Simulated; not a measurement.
# Se2O8Os2Co4, PBE +U: a self-consistent calculation at fixed positions

Program: an electronic-structure code (development build), plane waves with its own PAW datasets. The cell is a known structure type with other elements put in, at an estimated volume. It was generated, and needn't be a real material.

## Input

Lengths are in Å, energies in eV and positions fractional. Keys for the starting density, mixing and convergence are left out.

```yaml
crystal:
  lattice:
    - [6.66523803, 0.0, 0.0]
    - [0.0, 6.3871967, 0.0]
    - [-0.09339129, 0.0, 4.77713517]
  atoms:
    - { symbol: Se, position: [0.2414, 0.25, 0.8378], spin: 0.0 }
    - { symbol: Se, position: [0.7586, 0.75, 0.1622], spin: 0.0 }
    - { symbol: O, position: [0.4494, 0.75, 0.6683], spin: 0.0 }
    - { symbol: O, position: [0.5506, 0.25, 0.3317], spin: 0.0 }
    - { symbol: Os, position: [0.2373, 0.75, 0.5088], spin: 2.0 }
    - { symbol: Os, position: [0.7627, 0.25, 0.4912], spin: 2.0 }
    - { symbol: O, position: [0.0641, 0.75, 0.7567], spin: 0.0 }
    - { symbol: O, position: [0.9359, 0.25, 0.2433], spin: 0.0 }
    - { symbol: O, position: [0.1987, 0.5448, 0.3086], spin: 0.0 }
    - { symbol: O, position: [0.8013, 0.0448, 0.6914], spin: 0.0 }
    - { symbol: O, position: [0.8013, 0.4552, 0.6914], spin: 0.0 }
    - { symbol: O, position: [0.1987, 0.9552, 0.3086], spin: 0.0 }
    - { symbol: Co, position: [0.0, 0.0, 0.0], spin: 3.0 }
    - { symbol: Co, position: [0.0, 0.5, 0.0], spin: 3.0 }
    - { symbol: Co, position: [0.2736, 0.25, 0.3535], spin: 3.0 }
    - { symbol: Co, position: [0.7264, 0.75, 0.6465], spin: 3.0 }
kpoints:
  mp_grid: { grid: [3, 3, 4], shift: [0.5, 0.0, 0.5] }
magnetization:
  spin_polarized: true
scf:
  occupations: { method: fermi_dirac }
hamiltonian:
  pseudopotentials: { kind: paw }
  xc: pbe
  hubbard:
    projectors: all-electron-ortho-atomic
    sites: [{ species: Co, l: d, u_eff: 2.6 }]
basis:
  ecutwfc: 420
```

## Result

- Free energy: -58728.5471 eV per cell, -3670.5342 eV per atom (its zero depends on the PAW datasets)
- Energy extrapolated to zero smearing: -58728.4426 eV per cell
- Valence electrons: 180
- k-points at the start of the run: 18 (the crystal's symmetry wasn't imposed)
- Spin: collinear
- Total spin moment of the cell: about 0.0 μB

Electrons near each atom are the smooth valence density's integral over a sphere (radii in Å: Se 1.40, O 0.95, Os 1.40, Co 1.39). The spheres may overlap, only waves up to 11 Å⁻¹ are summed, and the values aren't ionic charges. The spin moments are the program's own, from other spheres that don't overlap.

| Atom | Electrons | Spin moment, μB |
|---|---|---|
| Se 1 | 15.29 | 0.01 |
| Se 2 | 15.29 | -0.01 |
| O 3 | 6.06 | 0.00 |
| O 4 | 6.06 | 0.00 |
| Os 5 | 18.25 | 0.00 |
| Os 6 | 18.25 | 0.00 |
| O 7 | 5.97 | 0.00 |
| O 8 | 5.97 | 0.00 |
| O 9 | 6.01 | -0.01 |
| O 10 | 6.01 | 0.01 |
| O 11 | 6.01 | -0.01 |
| O 12 | 6.01 | 0.01 |
| Co 13 | 17.13 | -1.33 |
| Co 14 | 17.13 | 1.33 |
| Co 15 | 17.23 | 1.53 |
| Co 16 | 17.23 | -1.53 |

Long-wave Fourier components of the smooth valence density, as its integral over the cell times exp(-iG·r), in electrons:

| h k l | d, Å | Re | Im |
|---|---|---|---|
| 1 0 0 | 6.664 | 37.5 | 0.00 |
| 0 0 1 | 4.777 | -10.7 | 0.00 |
| 1 1 0 | 4.611 | -19.1 | 0.00 |
| 1 -1 0 | 4.611 | 19.1 | 0.00 |
| 1 0 -1 | 3.919 | 42.7 | 0.00 |
| 1 0 1 | 3.847 | 21.7 | 0.00 |
| 0 1 1 | 3.825 | -15.4 | 0.00 |
| 0 1 -1 | 3.825 | 15.4 | 0.00 |
| 1 1 -1 | 3.340 | -23.7 | 0.00 |
| 1 -1 -1 | 3.340 | 23.7 | 0.00 |
| 2 0 0 | 3.332 | -42.1 | 0.00 |
| 1 1 1 | 3.296 | -13.7 | 0.00 |
| 1 -1 1 | 3.296 | 13.7 | 0.00 |
| 0 2 0 | 3.194 | -44.2 | 0.00 |

This state isn't known to be the ground state.
